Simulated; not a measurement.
# B2W4, PBE: a self-consistent calculation at fixed positions

Program: an electronic-structure code (development build), plane waves with its own PAW datasets. The cell matches entry 1511333 of the Crystallography Open Database, at 1.040 times its volume per atom.

## Input

Lengths are in Å, energies in eV and positions fractional. Keys for the starting density, mixing and convergence are left out.

```yaml
crystal:
  lattice:
    - [-2.821119, 2.821119, 2.403625]
    - [2.821119, -2.821119, 2.403625]
    - [2.821119, 2.821119, -2.403625]
  atoms:
    - { symbol: B, position: [0.25, 0.25, 0.0] }
    - { symbol: B, position: [0.75, 0.75, 0.0] }
    - { symbol: W, position: [0.6692, 0.1692, 0.8384] }
    - { symbol: W, position: [0.1692, 0.3308, 0.5] }
    - { symbol: W, position: [0.3308, 0.8308, 0.1616] }
    - { symbol: W, position: [0.8308, 0.6692, 0.5] }
kpoints:
  mp_grid: { grid: [5, 5, 5], shift: [0.0, 0.0, 0.0] }
magnetization:
  spin_polarized: false
scf:
  occupations: { method: fermi_dirac }
  lower_state_search: "off"
hamiltonian:
  pseudopotentials: { kind: paw }
  xc: pbe
basis:
  ecutwfc: 420
```

## Result

- Free energy: -41852.7232 eV per cell, -6975.4539 eV per atom (its zero depends on the PAW datasets)
- Energy extrapolated to zero smearing: -41852.6709 eV per cell
- Valence electrons: 62
- k-points at the start of the run: 18
- Spin: not polarised

Electrons near each atom are the smooth valence density's integral over a sphere (radii in Å: B 1.15, W 1.40). The spheres may overlap, only waves up to 11 Å⁻¹ are summed, and the values aren't ionic charges.

| Atom | Electrons |
|---|---|
| B 1 | 3.01 |
| B 2 | 3.01 |
| W 3 | 12.66 |
| W 4 | 12.66 |
| W 5 | 12.66 |
| W 6 | 12.66 |

Long-wave Fourier components of the smooth valence density, as its integral over the cell times exp(-iG·r), in electrons:

| h k l | d, Å | Re | Im |
|---|---|---|---|
| 0 0 1 | 3.990 | -5.25 | 0.00 |
| 1 -1 0 | 3.990 | -5.25 | 0.00 |
| 1 -1 1 | 2.821 | -11.9 | 0.00 |
| 1 -1 -1 | 2.821 | -11.9 | 0.00 |
| 1 1 -1 | 2.404 | 19.8 | 0.00 |
| 0 1 1 | 2.234 | 14.1 | 0.00 |
| 0 1 -2 | 2.234 | -14.1 | 0.00 |
| 1 0 1 | 2.234 | -14.1 | 0.00 |
| 1 0 -2 | 2.234 | 14.1 | 0.00 |
| 1 -2 0 | 2.234 | -14.1 | 0.00 |
| 1 -2 1 | 2.234 | 14.1 | 0.00 |
| 2 -1 0 | 2.234 | 14.1 | 0.00 |
| 2 -1 -1 | 2.234 | -14.1 | 0.00 |
| 0 2 -1 | 2.059 | -5.06 | 0.00 |

This state isn't known to be the ground state.
